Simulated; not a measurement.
# P8K6, r2SCAN: a self-consistent calculation at fixed positions

Program: an electronic-structure code (development build), plane waves with its own PAW datasets. The cell is a known structure type with other elements put in, at an estimated volume. It was generated, and needn't be a real material.

## Input

Lengths are in Å, energies in eV and positions fractional. Keys for the starting density, mixing and convergence are left out.

```yaml
crystal:
  lattice:
    - [-4.487134, 4.487134, 4.487134]
    - [4.487134, -4.487134, 4.487134]
    - [4.487134, 4.487134, -4.487134]
  atoms:
    - { symbol: P, position: [0.166, 0.166, 0.166] }
    - { symbol: P, position: [0.834, 0.5, 0.0] }
    - { symbol: P, position: [0.5, 0.0, 0.334] }
    - { symbol: P, position: [0.0, 0.834, 0.5] }
    - { symbol: P, position: [0.334, 0.5, 0.0] }
    - { symbol: P, position: [0.666, 0.666, 0.666] }
    - { symbol: P, position: [0.0, 0.334, 0.5] }
    - { symbol: P, position: [0.5, 0.0, 0.834] }
    - { symbol: K, position: [0.25, 0.625, 0.375] }
    - { symbol: K, position: [0.375, 0.25, 0.625] }
    - { symbol: K, position: [0.75, 0.875, 0.125] }
    - { symbol: K, position: [0.125, 0.75, 0.875] }
    - { symbol: K, position: [0.625, 0.375, 0.25] }
    - { symbol: K, position: [0.875, 0.125, 0.75] }
kpoints:
  mp_grid: { grid: [3, 3, 3], shift: [0.5, 0.5, 0.5] }
magnetization:
  spin_polarized: false
scf:
  occupations: { method: fermi_dirac }
  lower_state_search: "off"
hamiltonian:
  pseudopotentials: { kind: paw }
  xc: r2scan
basis:
  ecutwfc: 500
```

## Result

- Free energy: -15318.6613 eV per cell, -1094.1901 eV per atom (its zero depends on the PAW datasets)
- Energy extrapolated to zero smearing: -15318.4695 eV per cell
- Valence electrons: 94
- k-points at the start of the run: 4
- Spin: not polarised

Electrons near each atom are the smooth valence density's integral over a sphere (radii in Å: P 1.39, K 1.40). The spheres may overlap, only waves up to 11 Å⁻¹ are summed, and the values aren't ionic charges.

| Atom | Electrons |
|---|---|
| P 1 | 3.97 |
| P 2 | 3.97 |
| P 3 | 3.97 |
| P 4 | 3.97 |
| P 5 | 3.97 |
| P 6 | 3.97 |
| P 7 | 3.97 |
| P 8 | 3.97 |
| K 9 | 7.94 |
| K 10 | 7.94 |
| K 11 | 7.94 |
| K 12 | 7.94 |
| K 13 | 7.94 |
| K 14 | 7.94 |

Long-wave Fourier components of the smooth valence density, as its integral over the cell times exp(-iG·r), in electrons:

| h k l | d, Å | Re | Im |
|---|---|---|---|
| 0 1 1 | 3.664 | 4.37 | 12.5 |
| 0 1 -2 | 3.664 | 4.37 | 12.5 |
| 0 2 -1 | 3.664 | -4.37 | 12.5 |
| 1 0 1 | 3.664 | 4.37 | 12.5 |
| 1 0 -2 | 3.664 | -4.37 | -12.5 |
| 1 1 0 | 3.664 | 4.37 | 12.5 |
| 1 1 -2 | 3.664 | -4.37 | -12.5 |
| 1 -2 0 | 3.664 | 4.37 | 12.5 |
| 1 -2 1 | 3.664 | -4.37 | -12.5 |
| 2 0 -1 | 3.664 | 4.37 | -12.5 |
| 2 -1 0 | 3.664 | -4.37 | 12.5 |
| 2 -1 -1 | 3.664 | -4.37 | 12.5 |
| 0 0 2 | 3.173 | -6.56 | 0.00 |
| 0 2 0 | 3.173 | -6.56 | 0.00 |

This state isn't known to be the ground state.
